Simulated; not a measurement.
# C2N2Br2H10, a composed functional: a self-consistent calculation at fixed positions

Program: an electronic-structure code (development build), plane waves with its own PAW datasets. The cell matches entry 2227485 of the Crystallography Open Database, at 1.016 times its volume per atom.

## Input

Lengths are in Å, energies in eV and positions fractional. Keys for the starting density, mixing and convergence are left out.

```yaml
crystal:
  lattice:
    - [7.61329942, 2.39288052, 0.0]
    - [7.61329942, -2.39288052, 0.0]
    - [0.95045588, 0.0, -4.74663881]
  atoms:
    - { symbol: C, position: [0.47174, 0.47174, 0.6484] }
    - { symbol: C, position: [0.52826, 0.52826, 0.3516] }
    - { symbol: "N", position: [0.3742, 0.3742, 0.6342] }
    - { symbol: "N", position: [0.6258, 0.6258, 0.3658] }
    - { symbol: Br, position: [0.1511, 0.1511, 0.82838] }
    - { symbol: Br, position: [0.8489, 0.8489, 0.17162] }
    - { symbol: H, position: [0.6475, 0.3155, 0.754] }
    - { symbol: H, position: [0.6845, 0.3525, 0.246] }
    - { symbol: H, position: [0.3525, 0.6845, 0.246] }
    - { symbol: H, position: [0.3155, 0.6475, 0.754] }
    - { symbol: H, position: [0.344, 0.344, 0.797] }
    - { symbol: H, position: [0.656, 0.656, 0.203] }
    - { symbol: H, position: [0.5059, 0.2119, 0.543] }
    - { symbol: H, position: [0.7881, 0.4941, 0.457] }
    - { symbol: H, position: [0.4941, 0.7881, 0.457] }
    - { symbol: H, position: [0.2119, 0.5059, 0.543] }
kpoints:
  mp_grid: { grid: [4, 4, 4], shift: [0.0, 0.0, 0.0] }
magnetization:
  spin_polarized: false
scf:
  occupations: { method: fermi_dirac }
  lower_state_search: "off"
hamiltonian:
  pseudopotentials: { kind: paw }
  xc: { exchange: { rpbe: 0.63, pbe: 0.37 }, correlation: pbe }
basis:
  ecutwfc: 420
```

## Result

- Free energy: -7006.6039 eV per cell, -437.9127 eV per atom (its zero depends on the PAW datasets)
- Energy extrapolated to zero smearing: -7006.6039 eV per cell
- Valence electrons: 42
- k-points at the start of the run: 24
- Spin: not polarised

Electrons near each atom are the smooth valence density's integral over a sphere (radii in Å: C 1.06, N 1.02, Br 1.40, H 0.66). The spheres may overlap, only waves up to 11 Å⁻¹ are summed, and the values aren't ionic charges.

| Atom | Electrons |
|---|---|
| C 1 | 4.95 |
| C 2 | 4.95 |
| N 3 | 6.11 |
| N 4 | 6.11 |
| Br 5 | 6.11 |
| Br 6 | 6.11 |
| H 7 | 1.05 |
| H 8 | 1.05 |
| H 9 | 1.05 |
| H 10 | 1.05 |
| H 11 | 1.39 |
| H 12 | 1.39 |
| H 13 | 1.25 |
| H 14 | 1.25 |
| H 15 | 1.25 |
| H 16 | 1.25 |

Long-wave Fourier components of the smooth valence density, as its integral over the cell times exp(-iG·r), in electrons:

| h k l | d, Å | Re | Im |
|---|---|---|---|
| 1 1 0 | 7.465 | 4.82 | 0.00 |
| 0 0 1 | 4.747 | -6.92 | 0.00 |
| 0 1 0 | 4.557 | -9.80 | 0.00 |
| 1 0 0 | 4.557 | -9.80 | 0.00 |
| 1 1 1 | 4.417 | -6.95 | 0.00 |
| 2 2 0 | 3.733 | -10.6 | 0.00 |
| 1 1 -1 | 3.691 | -0.71 | 0.00 |
| 1 2 0 | 3.450 | -5.08 | 0.00 |
| 2 1 0 | 3.450 | -5.08 | 0.00 |
| 0 1 1 | 3.390 | 20.5 | 0.00 |
| 1 0 1 | 3.390 | 20.5 | 0.00 |
| 2 2 1 | 3.262 | -4.40 | 0.00 |
| 0 1 -1 | 3.193 | -1.85 | 0.00 |
| 1 0 -1 | 3.193 | -1.85 | 0.00 |

This state isn't known to be the ground state.
